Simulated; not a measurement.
# OsSe, PBE0: a self-consistent calculation at fixed positions

Program: an electronic-structure code (development build), plane waves with its own PAW datasets. The cell is a known structure type with other elements put in, at an estimated volume. It was generated, and needn't be a real material.

## Input

Lengths are in Å, energies in eV and positions fractional. Keys for the starting density, mixing and convergence are left out.

```yaml
crystal:
  lattice:
    - [0.0, 2.833794, 2.833794]
    - [2.833794, 0.0, 2.833794]
    - [2.833794, 2.833794, 0.0]
  atoms:
    - { symbol: Os, position: [0.25, 0.25, 0.25], spin: 2.0 }
    - { symbol: Se, position: [0.0, 0.0, 0.0], spin: 0.0 }
kpoints:
  mp_grid: { grid: [6, 6, 6], shift: [0, 0, 0] }
magnetization:
  spin_polarized: true
scf:
  occupations: { method: fermi_dirac }
hamiltonian:
  pseudopotentials: { kind: paw }
  xc: pbe0
basis:
  ecutwfc: 420
```

## Result

- Free energy: -16851.9711 eV per cell, -8425.9856 eV per atom (its zero depends on the PAW datasets)
- Energy extrapolated to zero smearing: -16851.9597 eV per cell
- Valence electrons: 32
- k-points at the start of the run: 16
- Spin: collinear
- Total spin moment of the cell: about 0.6 μB

Electrons near each atom are the smooth valence density's integral over a sphere (radii in Å: Os 1.40, Se 1.40). The spheres may overlap, only waves up to 11 Å⁻¹ are summed, and the values aren't ionic charges. The spin moments are the program's own, from other spheres that don't overlap.

| Atom | Electrons | Spin moment, μB |
|---|---|---|
| Os 1 | 14.83 | 0.49 |
| Se 2 | 15.30 | -0.03 |

Long-wave Fourier components of the smooth valence density, as its integral over the cell times exp(-iG·r), in electrons:

| h k l | d, Å | Re | Im |
|---|---|---|---|
| 0 1 0 | 3.272 | 11.4 | -9.84 |
| 1 0 0 | 3.272 | 11.4 | -9.84 |
| 1 1 1 | 3.272 | 11.4 | 9.84 |
| 0 0 1 | 3.272 | 11.4 | -9.84 |
| 0 1 1 | 2.834 | 1.85 | 0.00 |
| 1 0 1 | 2.834 | 1.85 | 0.00 |
| 1 1 0 | 2.834 | 1.85 | 0.00 |
| 0 1 -1 | 2.004 | 12.9 | 0.00 |
| 1 0 -1 | 2.004 | 12.9 | 0.00 |
| 1 1 2 | 2.004 | 12.9 | 0.00 |
| 1 2 1 | 2.004 | 12.9 | 0.00 |
| 1 -1 0 | 2.004 | 12.9 | 0.00 |
| 2 1 1 | 2.004 | 12.9 | 0.00 |
| 0 2 1 | 1.709 | 6.49 | 3.65 |

This state isn't known to be the ground state.
